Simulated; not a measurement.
# I4Os, PBEsol: a self-consistent calculation at fixed positions

Program: an electronic-structure code (development build), plane waves with its own PAW datasets. The cell is a known structure type with other elements put in, at an estimated volume. It was generated, and needn't be a real material.

## Input

Lengths are in Å, energies in eV and positions fractional. Keys for the starting density, mixing and convergence are left out.

```yaml
crystal:
  lattice:
    - [0.0, 7.1718162, 0.0]
    - [6.87034597, -3.58590761, 0.0]
    - [3.52667694, 0.0, -6.66072871]
  atoms:
    - { symbol: I, position: [0.34, 0.26, 0.07] }
    - { symbol: I, position: [0.08, 0.74, 0.93] }
    - { symbol: I, position: [0.9, 0.22, 0.69] }
    - { symbol: I, position: [0.68, 0.78, 0.31] }
    - { symbol: Os, position: [0.0, 0.0, 0.0] }
kpoints:
  mp_grid: { grid: [3, 3, 3], shift: [0.0, 0.0, 0.5] }
magnetization:
  spin_polarized: false
scf:
  occupations: { method: fermi_dirac }
  lower_state_search: "off"
hamiltonian:
  pseudopotentials: { kind: paw }
  xc: pbesol
basis:
  ecutwfc: 420
```

## Result

- Free energy: -40977.7311 eV per cell, -8195.5462 eV per atom (its zero depends on the PAW datasets)
- Energy extrapolated to zero smearing: -40977.6703 eV per cell
- Valence electrons: 84
- k-points at the start of the run: 10
- Spin: not polarised

Electrons near each atom are the smooth valence density's integral over a sphere (radii in Å: I 1.40, Os 1.40). The spheres may overlap, only waves up to 11 Å⁻¹ are summed, and the values aren't ionic charges.

| Atom | Electrons |
|---|---|
| I 1 | 15.05 |
| I 2 | 15.05 |
| I 3 | 15.05 |
| I 4 | 15.05 |
| Os 5 | 14.68 |

Long-wave Fourier components of the smooth valence density, as its integral over the cell times exp(-iG·r), in electrons:

| h k l | d, Å | Re | Im |
|---|---|---|---|
| 0 0 1 | 6.661 | 30.2 | 0.00 |
| 1 0 0 | 6.175 | 24.4 | 2.45 |
| 1 -1 0 | 6.175 | 24.4 | 2.45 |
| 0 1 1 | 6.140 | 24.4 | 0.00 |
| 0 1 0 | 6.072 | 17.4 | 0.00 |
| 1 0 1 | 5.185 | 17.1 | 0.01 |
| 1 -1 -1 | 5.185 | 17.1 | 0.01 |
| 1 0 -1 | 4.071 | 11.7 | -43.6 |
| 1 -1 1 | 4.071 | 11.7 | -43.6 |
| 1 -2 -1 | 3.826 | 11.1 | 45.7 |
| 1 1 1 | 3.826 | 11.1 | 45.7 |
| 0 1 2 | 3.753 | -27.4 | 0.00 |
| 0 1 -1 | 3.706 | -3.79 | 0.00 |
| 2 -1 0 | 3.586 | -29.8 | 0.00 |

This state isn't known to be the ground state.
